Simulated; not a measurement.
# Pb6Sc2, PBEsol: a self-consistent calculation at fixed positions

Program: an electronic-structure code (development build), plane waves with its own PAW datasets. The cell is a known structure type with other elements put in, then strained and with its atoms displaced. It was generated, and needn't be a real material.

## Input

Lengths are in Å, energies in eV and positions fractional. Keys for the starting density, mixing and convergence are left out.

```yaml
crystal:
  lattice:
    - [6.628296, 0.058328, -0.029369]
    - [-3.263635, 5.723492, -0.006945]
    - [-0.021959, -0.018674, 5.064357]
  atoms:
    - { symbol: Pb, position: [0.814784, 0.650064, 0.263707] }
    - { symbol: Pb, position: [0.174687, 0.836261, 0.722282] }
    - { symbol: Pb, position: [0.326927, 0.183956, 0.246943] }
    - { symbol: Pb, position: [0.180935, 0.33725, 0.751672] }
    - { symbol: Pb, position: [0.835774, 0.169019, 0.247411] }
    - { symbol: Pb, position: [0.69084, 0.86739, 0.749663] }
    - { symbol: Sc, position: [0.341861, 0.681244, 0.239982] }
    - { symbol: Sc, position: [0.665944, 0.322012, 0.742013] }
kpoints:
  mp_grid: { grid: [3, 3, 4], shift: [0.5, 0.0, 0.5] }
magnetization:
  spin_polarized: false
scf:
  occupations: { method: methfessel_paxton, width: 0.1282 }
  lower_state_search: "off"
hamiltonian:
  pseudopotentials: { kind: paw }
  xc: pbesol
basis:
  ecutwfc: 420
```

## Result

- Free energy: -74752.3381 eV per cell, -9344.0423 eV per atom (its zero depends on the PAW datasets)
- Energy extrapolated to zero smearing: -74752.3367 eV per cell
- Valence electrons: 106
- k-points at the start of the run: 18
- Spin: not polarised

Electrons near each atom are the smooth valence density's integral over a sphere (radii in Å: Pb 1.40, Sc 1.40). The spheres may overlap, only waves up to 11 Å⁻¹ are summed, and the values aren't ionic charges.

| Atom | Electrons |
|---|---|
| Pb 1 | 12.15 |
| Pb 2 | 12.15 |
| Pb 3 | 12.18 |
| Pb 4 | 12.17 |
| Pb 5 | 12.18 |
| Pb 6 | 12.17 |
| Sc 7 | 9.47 |
| Sc 8 | 9.50 |

Long-wave Fourier components of the smooth valence density, as its integral over the cell times exp(-iG·r), in electrons:

| h k l | d, Å | Re | Im |
|---|---|---|---|
| 1 0 0 | 5.787 | 1.44 | 0.53 |
| 0 1 0 | 5.752 | 3.36 | -2.63 |
| 1 -1 0 | 5.699 | 2.78 | 1.30 |
| 0 0 1 | 5.064 | -2.24 | -0.11 |
| 1 0 -1 | 3.832 | -4.48 | -1.06 |
| 0 1 -1 | 3.815 | 2.04 | -4.77 |
| 1 -1 -1 | 3.793 | 3.35 | 4.39 |
| 1 0 1 | 3.790 | 2.33 | 0.72 |
| 0 1 1 | 3.787 | -2.62 | 1.51 |
| 1 -1 1 | 3.779 | -2.36 | 1.21 |
| 1 1 0 | 3.345 | -2.27 | 1.39 |
| 2 -1 0 | 3.314 | -2.93 | -0.75 |
| 1 -2 0 | 3.294 | -3.58 | 5.31 |
| 2 0 0 | 2.893 | -32.0 | 1.55 |

This state isn't known to be the ground state.
